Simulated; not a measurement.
# Re4Si4, a composed functional: a self-consistent calculation at fixed positions

Program: an electronic-structure code (development build), plane waves with its own PAW datasets. The cell is strained, with displaced atoms. It was generated, and needn't be a real material.

## Input

Lengths are in Å, energies in eV and positions fractional. Keys for the starting density, mixing and convergence are left out.

```yaml
crystal:
  lattice:
    - [4.785397, 0.167232, 0.023272]
    - [0.167232, 4.694537, 0.097501]
    - [0.023272, 0.097501, 4.781421]
  atoms:
    - { symbol: Re, position: [0.14128, 0.152537, 0.14302] }
    - { symbol: Re, position: [0.363651, 0.871404, 0.653295] }
    - { symbol: Re, position: [0.641105, 0.358153, 0.849255] }
    - { symbol: Re, position: [0.839376, 0.635737, 0.354997] }
    - { symbol: Si, position: [0.841449, 0.826041, 0.849834] }
    - { symbol: Si, position: [0.648278, 0.164979, 0.353159] }
    - { symbol: Si, position: [0.364799, 0.6647, 0.143407] }
    - { symbol: Si, position: [0.173897, 0.345201, 0.632766] }
kpoints:
  mp_grid: { grid: [2, 2, 2], shift: [0, 0, 0] }
magnetization:
  spin_polarized: false
scf:
  occupations: { method: fermi_dirac }
hamiltonian:
  pseudopotentials: { kind: paw }
  xc: { exchange: pbe, correlation: pbe, exx: { coeff: 0.198 } }
basis:
  ecutwfc: 420
```

## Result

The hybrid ran on the mesh above. Its free energy and density were then corrected to a 4×4×4 mesh, by adding the change that a PBE run showed between the two meshes.

- Free energy: -46014.5578 eV per cell, -5751.8197 eV per atom (its zero depends on the PAW datasets)
- Valence electrons: 76
- k-points at the start of the run: 8
- Spin: not polarised

Electrons near each atom are the smooth valence density's integral over a sphere (radii in Å: Re 1.40, Si 1.40). The spheres may overlap, only waves up to 11 Å⁻¹ are summed, and the values aren't ionic charges.

| Atom | Electrons |
|---|---|
| Re 1 | 13.93 |
| Re 2 | 14.11 |
| Re 3 | 14.10 |
| Re 4 | 14.08 |
| Si 5 | 3.99 |
| Si 6 | 4.11 |
| Si 7 | 4.10 |
| Si 8 | 4.17 |

Long-wave Fourier components of the smooth valence density, as the integral over the cell of the density times exp(-iG·r), in electrons:

| h k l | d, Å | Re | Im |
|---|---|---|---|
| 0 0 1 | 4.778 | 0.09 | 0.64 |
| 1 0 0 | 4.776 | -2.09 | 1.07 |
| 0 1 0 | 4.683 | -0.48 | -1.24 |
| 1 1 0 | 3.468 | -1.80 | -17.5 |
| 0 1 1 | 3.415 | -0.22 | -12.9 |
| 1 0 1 | 3.391 | 1.15 | -16.6 |
| 1 0 -1 | 3.365 | 0.01 | 14.7 |
| 0 1 -1 | 3.279 | 0.21 | -14.8 |
| 1 -1 0 | 3.232 | 0.95 | -14.9 |
| 1 1 1 | 2.855 | 7.61 | 13.0 |
| 1 1 -1 | 2.760 | 8.55 | -11.9 |
| 1 -1 -1 | 2.706 | 6.04 | 13.5 |
| 1 -1 1 | 2.649 | 7.81 | -12.0 |
| 0 0 2 | 2.389 | -7.31 | 0.04 |

This state isn't known to be the ground state.
